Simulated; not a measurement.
# W2Cu2O8, PBE +U: a self-consistent calculation at fixed positions

Program: an electronic-structure code (development build), plane waves with its own PAW datasets. The cell matches entry 4000809 of the Crystallography Open Database, at 1.032 times its volume per atom.

## Input

Lengths are in Å, energies in eV and positions fractional. Keys for the starting density, mixing and convergence are left out.

```yaml
crystal:
  lattice:
    - [4.75697052, 0.0, 0.0]
    - [0.73853281, 5.85434744, 0.0]
    - [-0.21266932, -0.1268054, 4.92858722]
  atoms:
    - { symbol: W, position: [0.02117, 0.17347, 0.25421] }
    - { symbol: W, position: [0.97883, 0.82653, 0.74579] }
    - { symbol: Cu, position: [0.4953, 0.6601, 0.2453] }
    - { symbol: Cu, position: [0.5047, 0.3399, 0.7547] }
    - { symbol: O, position: [0.249, 0.3519, 0.4239] }
    - { symbol: O, position: [0.751, 0.6481, 0.5761] }
    - { symbol: O, position: [0.2162, 0.8811, 0.4276] }
    - { symbol: O, position: [0.7838, 0.1189, 0.5724] }
    - { symbol: O, position: [0.7362, 0.3801, 0.097] }
    - { symbol: O, position: [0.2638, 0.6199, 0.903] }
    - { symbol: O, position: [0.779, 0.9073, 0.0502] }
    - { symbol: O, position: [0.221, 0.0927, 0.9498] }
kpoints:
  mp_grid: { grid: [4, 3, 4], shift: [0.5, 0.5, 0.5] }
magnetization:
  spin_polarized: true
scf:
  occupations: { method: fermi_dirac }
hamiltonian:
  pseudopotentials: { kind: paw }
  xc: pbe
  hubbard:
    projectors: all-electron-ortho-atomic
    sites:
      - { species: Cu, l: d, u_eff: 3.27 }
      - { species: W, l: d, u_eff: 1.42 }
basis:
  ecutwfc: 420
```

## Result

- Free energy: -38554.2779 eV per cell, -3212.8565 eV per atom (its zero depends on the PAW datasets)
- Energy extrapolated to zero smearing: -38554.2770 eV per cell
- Valence electrons: 114
- k-points at the start of the run: 24 (the crystal's symmetry wasn't imposed)
- Spin: collinear
- Total spin moment of the cell: about 0.0 μB

Electrons near each atom are the smooth valence density's integral over a sphere (radii in Å: W 1.40, Cu 1.40, O 0.95). The spheres may overlap, only waves up to 11 Å⁻¹ are summed, and the values aren't ionic charges. The spin moments are the program's own, from other spheres that don't overlap.

| Atom | Electrons | Spin moment, μB |
|---|---|---|
| W 1 | 13.50 | 0.00 |
| W 2 | 13.50 | 0.00 |
| Cu 3 | 18.69 | -0.65 |
| Cu 4 | 18.69 | 0.65 |
| O 5 | 5.77 | 0.04 |
| O 6 | 5.77 | -0.04 |
| O 7 | 5.76 | -0.05 |
| O 8 | 5.76 | 0.05 |
| O 9 | 5.75 | 0.01 |
| O 10 | 5.75 | -0.01 |
| O 11 | 5.75 | 0.00 |
| O 12 | 5.75 | 0.00 |

Long-wave Fourier components of the smooth valence density, as its integral over the cell times exp(-iG·r), in electrons:

| h k l | d, Å | Re | Im |
|---|---|---|---|
| 0 1 0 | 5.852 | -5.42 | 0.00 |
| 0 0 1 | 4.929 | 0.30 | 0.00 |
| 1 0 0 | 4.716 | -9.83 | 0.00 |
| 1 1 0 | 3.917 | 27.6 | 0.00 |
| 0 1 -1 | 3.819 | -8.05 | 0.00 |
| 0 1 1 | 3.723 | 8.07 | 0.00 |
| 1 0 -1 | 3.477 | 1.04 | 0.00 |
| 1 -1 0 | 3.468 | 28.4 | 0.00 |
| 1 0 1 | 3.342 | -5.34 | 0.00 |
| 1 1 -1 | 3.144 | 41.3 | 0.00 |
| 1 1 1 | 2.994 | -35.5 | 0.00 |
| 0 2 0 | 2.926 | -17.9 | 0.00 |
| 1 -1 -1 | 2.855 | -32.9 | 0.00 |
| 1 -1 1 | 2.818 | 31.4 | 0.00 |

This state isn't known to be the ground state.
